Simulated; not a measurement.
# Ti2O4, HSE06: a self-consistent calculation at fixed positions

Program: an electronic-structure code (development build), plane waves with its own PAW datasets. The cell is strained, with displaced atoms. It was generated, and needn't be a real material.

## Input

Lengths are in Å, energies in eV and positions fractional. Keys for the starting density, mixing and convergence are left out.

```yaml
crystal:
  lattice:
    - [-1.86334388, 1.90181348, 4.75161275]
    - [1.92578443, -1.97340129, 4.80488585]
    - [1.86212927, 1.97218669, -4.78006721]
  atoms:
    - { symbol: Ti, position: [0.98650198, 0.9960883, 0.00270258], spin: 1.0 }
    - { symbol: Ti, position: [0.76357364, 0.26162132, 0.53113307], spin: -1.0 }
    - { symbol: O, position: [0.12451252, 0.16209749, 0.95684783] }
    - { symbol: O, position: [0.94811499, 0.42931318, 0.51912518] }
    - { symbol: O, position: [0.57774129, 0.0783516, 0.5258078] }
    - { symbol: O, position: [0.80706861, 0.86096204, 0.00910064] }
kpoints:
  mp_grid: { grid: [5, 5, 7], shift: [0, 0, 0] }
magnetization:
  spin_polarized: true
scf:
  occupations: { method: fermi_dirac }
hamiltonian:
  pseudopotentials: { kind: paw }
  xc: hse06
total_charge: -1
basis:
  ecutwfc: 420
```

## Result

- Free energy: -7259.4772 eV per cell, -1209.9129 eV per atom (its zero depends on the PAW datasets)
- Energy extrapolated to zero smearing: -7259.4771 eV per cell
- Valence electrons: 49
- k-points at the start of the run: 88
- Spin: collinear
- Total spin moment of the cell: about -1.0 μB

Electrons near each atom are the smooth valence density's integral over a sphere (radii in Å: Ti 1.40, O 0.95). The spheres may overlap, only waves up to 11 Å⁻¹ are summed, and the values aren't ionic charges. The spin moments are the program's own, from other spheres that don't overlap.

| Atom | Electrons | Spin moment, μB |
|---|---|---|
| Ti 1 | 13.90 | -0.04 |
| Ti 2 | 12.86 | -0.56 |
| O 3 | 6.01 | 0.01 |
| O 4 | 6.00 | 0.01 |
| O 5 | 5.95 | 0.01 |
| O 6 | 6.18 | 0.01 |

Long-wave Fourier components of the smooth valence density, as its integral over the cell times exp(-iG·r), in electrons:

| h k l | d, Å | Re | Im |
|---|---|---|---|
| 1 1 -1 | 4.778 | 1.45 | 0.83 |
| 0 1 -1 | 3.609 | 11.1 | 12.0 |
| 1 0 0 | 3.571 | 14.4 | 13.9 |
| 0 1 0 | 3.537 | 13.2 | -12.9 |
| 1 0 -1 | 3.505 | 13.0 | -10.6 |
| 1 -1 0 | 2.709 | -0.42 | 3.38 |
| 0 0 1 | 2.708 | -0.02 | 3.31 |
| 1 2 -2 | 2.478 | -2.07 | 3.58 |
| 1 2 -1 | 2.454 | -1.61 | -0.27 |
| 2 1 -1 | 2.442 | -1.76 | 0.69 |
| 2 1 -2 | 2.422 | -2.06 | -1.04 |
| 2 2 -2 | 2.389 | 6.97 | 1.57 |
| 0 2 -1 | 2.377 | 3.78 | 1.15 |
| 1 1 -2 | 2.357 | 1.71 | 1.66 |

This state isn't known to be the ground state. A hybrid can settle in a wrong state on a partly filled d or f shell, so these values are doubtful.
